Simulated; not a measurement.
# Si4Hf4Pt4, a composed functional: a self-consistent calculation at fixed positions

Program: an electronic-structure code (development build), plane waves with its own PAW datasets. The cell is strained, with displaced atoms. It was generated, and needn't be a real material.

## Input

Lengths are in Å, energies in eV and positions fractional. Keys for the starting density, mixing and convergence are left out.

```yaml
crystal:
  lattice:
    - [6.583781, 0.261038, 0.115003]
    - [0.154774, 3.798562, -0.047418]
    - [0.131808, -0.091661, 7.214373]
  atoms:
    - { symbol: Si, position: [0.741077, 0.311041, 0.631354] }
    - { symbol: Si, position: [0.742665, 0.769096, 0.106447] }
    - { symbol: Si, position: [0.280278, 0.26211, 0.847678] }
    - { symbol: Si, position: [0.234059, 0.754973, 0.335731] }
    - { symbol: Hf, position: [0.064439, 0.206723, 0.169388] }
    - { symbol: Hf, position: [0.456826, 0.716998, 0.654829] }
    - { symbol: Hf, position: [0.554402, 0.188844, 0.334928] }
    - { symbol: Hf, position: [0.942305, 0.711097, 0.836286] }
    - { symbol: Pt, position: [0.139659, 0.250233, 0.56155] }
    - { symbol: Pt, position: [0.350159, 0.721981, 0.0929] }
    - { symbol: Pt, position: [0.655222, 0.310121, 0.931453] }
    - { symbol: Pt, position: [0.842332, 0.766863, 0.412552] }
kpoints:
  mp_grid: { grid: [3, 5, 3], shift: [0.0, 0.5, 0.0] }
magnetization:
  spin_polarized: false
scf:
  occupations: { method: fermi_dirac, width: 0.0151 }
  lower_state_search: "off"
hamiltonian:
  pseudopotentials: { kind: paw }
  xc: { exchange: { slater: 0.56, rpw86: 0.44 }, correlation: pbe }
basis:
  ecutwfc: 420
```

## Result

- Free energy: -114155.6079 eV per cell, -9512.9673 eV per atom (its zero depends on the PAW datasets)
- Energy extrapolated to zero smearing: -114155.6049 eV per cell
- Valence electrons: 192
- k-points at the start of the run: 23
- Spin: not polarised

Electrons near each atom are the smooth valence density's integral over a sphere (radii in Å: Si 1.40, Hf 1.40, Pt 1.40). The spheres may overlap, only waves up to 11 Å⁻¹ are summed, and the values aren't ionic charges.

| Atom | Electrons |
|---|---|
| Si 1 | 4.40 |
| Si 2 | 4.54 |
| Si 3 | 4.04 |
| Si 4 | 5.45 |
| Hf 5 | 24.39 |
| Hf 6 | 24.39 |
| Hf 7 | 24.39 |
| Hf 8 | 24.37 |
| Pt 9 | 17.29 |
| Pt 10 | 17.75 |
| Pt 11 | 17.61 |
| Pt 12 | 17.41 |

Long-wave Fourier components of the smooth valence density, as the integral over the cell of the density times exp(-iG·r), in electrons:

| h k l | d, Å | Re | Im |
|---|---|---|---|
| 0 0 1 | 7.209 | -1.77 | -5.58 |
| 1 0 0 | 6.564 | -1.20 | 2.10 |
| 1 0 1 | 4.946 | 7.83 | 0.97 |
| 1 0 -1 | 4.766 | 16.6 | 0.36 |
| 0 1 0 | 3.788 | -2.40 | 2.01 |
| 0 0 2 | 3.604 | -9.16 | -0.28 |
| 1 1 0 | 3.403 | -1.40 | -3.75 |
| 0 1 -1 | 3.392 | 27.4 | 20.1 |
| 0 1 1 | 3.316 | -42.5 | -19.2 |
| 2 0 0 | 3.282 | 36.3 | -3.86 |
| 1 0 2 | 3.210 | -48.1 | 5.56 |
| 1 -1 0 | 3.172 | 5.02 | 0.86 |
| 1 0 -2 | 3.111 | 45.6 | -2.44 |
| 1 1 -1 | 3.083 | 16.5 | -2.62 |

This state isn't known to be the ground state.
